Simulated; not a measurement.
# Yb2Se2, r2SCAN with spin-orbit coupling: a self-consistent calculation at fixed positions

Program: an electronic-structure code (development build), plane waves with its own PAW datasets. The cell is a known structure type with other elements put in, at an estimated volume. It was generated, and needn't be a real material.

## Input

Lengths are in Å, energies in eV and positions fractional. Keys for the starting density, mixing and convergence are left out.

```yaml
crystal:
  lattice:
    - [0.0, 5.868412, 5.868412]
    - [2.934206, 0.0, 2.934206]
    - [2.934206, 2.934206, 0.0]
  atoms:
    - { symbol: Yb, position: [0.25, 0.5, 0.5], spin: 1, spin_axis: [0.70711, 0.70711, 0.0] }
    - { symbol: Yb, position: [0.75, 0.5, 0.5], spin: 1, spin_axis: [0.70711, 0.70711, 0.0] }
    - { symbol: Se, position: [0.0, 0.0, 0.0] }
    - { symbol: Se, position: [0.5, 0.0, 0.0] }
kpoints:
  mp_grid: { grid: [3, 5, 5], shift: [0.5, 0.5, 0.5] }
magnetization:
  noncollinear: true
  spin_orbit: true
scf:
  occupations: { method: fermi_dirac }
hamiltonian:
  pseudopotentials: { kind: paw_fr }
  xc: r2scan
basis:
  ecutwfc: 500
```

## Result

- Free energy: -38522.5444 eV per cell, -9630.6361 eV per atom (its zero depends on the PAW datasets)
- Energy extrapolated to zero smearing: -38522.4668 eV per cell
- Valence electrons: 80
- k-points at the start of the run: 38
- Spin: spinor wavefunctions, with every site's spin moment under 0.01 μB

Electrons near each atom are the smooth valence density's integral over a sphere (radii in Å: Yb 1.40, Se 1.40). The spheres may overlap, only waves up to 11 Å⁻¹ are summed, and the values aren't ionic charges.

| Atom | Electrons |
|---|---|
| Yb 1 | 22.05 |
| Yb 2 | 22.05 |
| Se 3 | 15.22 |
| Se 4 | 15.22 |

Long-wave Fourier components of the smooth valence density, as its integral over the cell times exp(-iG·r), in electrons:

| h k l | d, Å | Re | Im |
|---|---|---|---|
| 0 0 1 | 3.388 | -11.6 | 0.00 |
| 0 1 0 | 3.388 | -11.6 | 0.00 |
| 2 0 0 | 3.388 | -11.6 | 0.00 |
| 2 1 1 | 3.388 | -11.6 | 0.00 |
| 0 1 1 | 2.934 | 54.1 | 0.00 |
| 2 0 1 | 2.934 | 54.1 | 0.00 |
| 2 1 0 | 2.934 | 54.1 | 0.00 |
| 0 1 -1 | 2.075 | 40.9 | 0.00 |
| 2 0 -1 | 2.075 | 40.9 | 0.00 |
| 2 1 2 | 2.075 | 40.9 | 0.00 |
| 2 -1 0 | 2.075 | 40.9 | 0.00 |
| 2 2 1 | 2.075 | 40.9 | 0.00 |
| 4 1 1 | 2.075 | 40.9 | 0.00 |
| 0 1 2 | 1.769 | -7.19 | 0.00 |

This state isn't known to be the ground state.
